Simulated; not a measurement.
# Eu4Si4, PBE: a self-consistent calculation at fixed positions

Program: an electronic-structure code (development build), plane waves with its own PAW datasets. The cell is a known structure type with other elements put in, at an estimated volume. It was generated, and needn't be a real material.

## Input

Lengths are in Å, energies in eV and positions fractional. Keys for the starting density, mixing and convergence are left out.

```yaml
crystal:
  lattice:
    - [4.46852096, 0.0, 0.0]
    - [2.23426048, -5.51899702, 0.0]
    - [0.0, 0.0, -8.06253424]
  atoms:
    - { symbol: Eu, position: [0.1401, 0.7198, 0.375] }
    - { symbol: Eu, position: [0.1401, 0.7198, 0.875] }
    - { symbol: Eu, position: [0.8599, 0.2802, 0.125] }
    - { symbol: Eu, position: [0.8599, 0.2802, 0.625] }
    - { symbol: Si, position: [0.4326, 0.1348, 0.375] }
    - { symbol: Si, position: [0.4326, 0.1348, 0.875] }
    - { symbol: Si, position: [0.5674, 0.8652, 0.125] }
    - { symbol: Si, position: [0.5674, 0.8652, 0.625] }
kpoints:
  mp_grid: { grid: [4, 3, 3], shift: [0.5, 0.5, 0.0] }
magnetization:
  spin_polarized: true
scf:
  occupations: { method: fermi_dirac }
hamiltonian:
  pseudopotentials: { kind: paw }
  xc: pbe
basis:
  ecutwfc: 420
```

## Result

- Free energy: -37614.4478 eV per cell, -4701.8060 eV per atom (its zero depends on the PAW datasets)
- Energy extrapolated to zero smearing: -37614.2591 eV per cell
- Valence electrons: 84
- k-points at the start of the run: 12
- Spin: collinear
- Total spin moment of the cell: about 28.5 μB

Electrons near each atom are the smooth valence density's integral over a sphere (radii in Å: Eu 1.40, Si 1.40). The spheres may overlap, only waves up to 11 Å⁻¹ are summed, and the values aren't ionic charges. The spin moments are the program's own, from other spheres that don't overlap.

| Atom | Electrons | Spin moment, μB |
|---|---|---|
| Eu 1 | 14.81 | 6.73 |
| Eu 2 | 14.81 | 6.73 |
| Eu 3 | 14.81 | 6.73 |
| Eu 4 | 14.81 | 6.73 |
| Si 5 | 3.33 | -0.03 |
| Si 6 | 3.33 | -0.03 |
| Si 7 | 3.33 | -0.03 |
| Si 8 | 3.33 | -0.03 |

Long-wave Fourier components of the smooth valence density, as its integral over the cell times exp(-iG·r), in electrons:

| h k l | d, Å | Re | Im |
|---|---|---|---|
| 0 1 0 | 5.519 | -2.94 | 0.00 |
| 1 0 0 | 4.142 | 23.5 | 0.00 |
| 1 1 0 | 4.142 | 23.5 | 0.00 |
| 0 1 2 | 3.255 | -36.4 | 0.00 |
| 0 1 -2 | 3.255 | 36.4 | 0.00 |
| 1 0 2 | 2.889 | 30.5 | 0.00 |
| 1 0 -2 | 2.889 | -30.5 | 0.00 |
| 1 1 2 | 2.889 | -30.5 | 0.00 |
| 1 1 -2 | 2.889 | 30.5 | 0.00 |
| 1 2 0 | 2.840 | -33.3 | 0.00 |
| 1 -1 0 | 2.840 | -33.3 | 0.00 |
| 0 2 0 | 2.760 | -34.0 | 0.00 |
| 1 2 2 | 2.322 | -15.2 | 0.00 |
| 1 2 -2 | 2.322 | 15.2 | 0.00 |

This state isn't known to be the ground state.
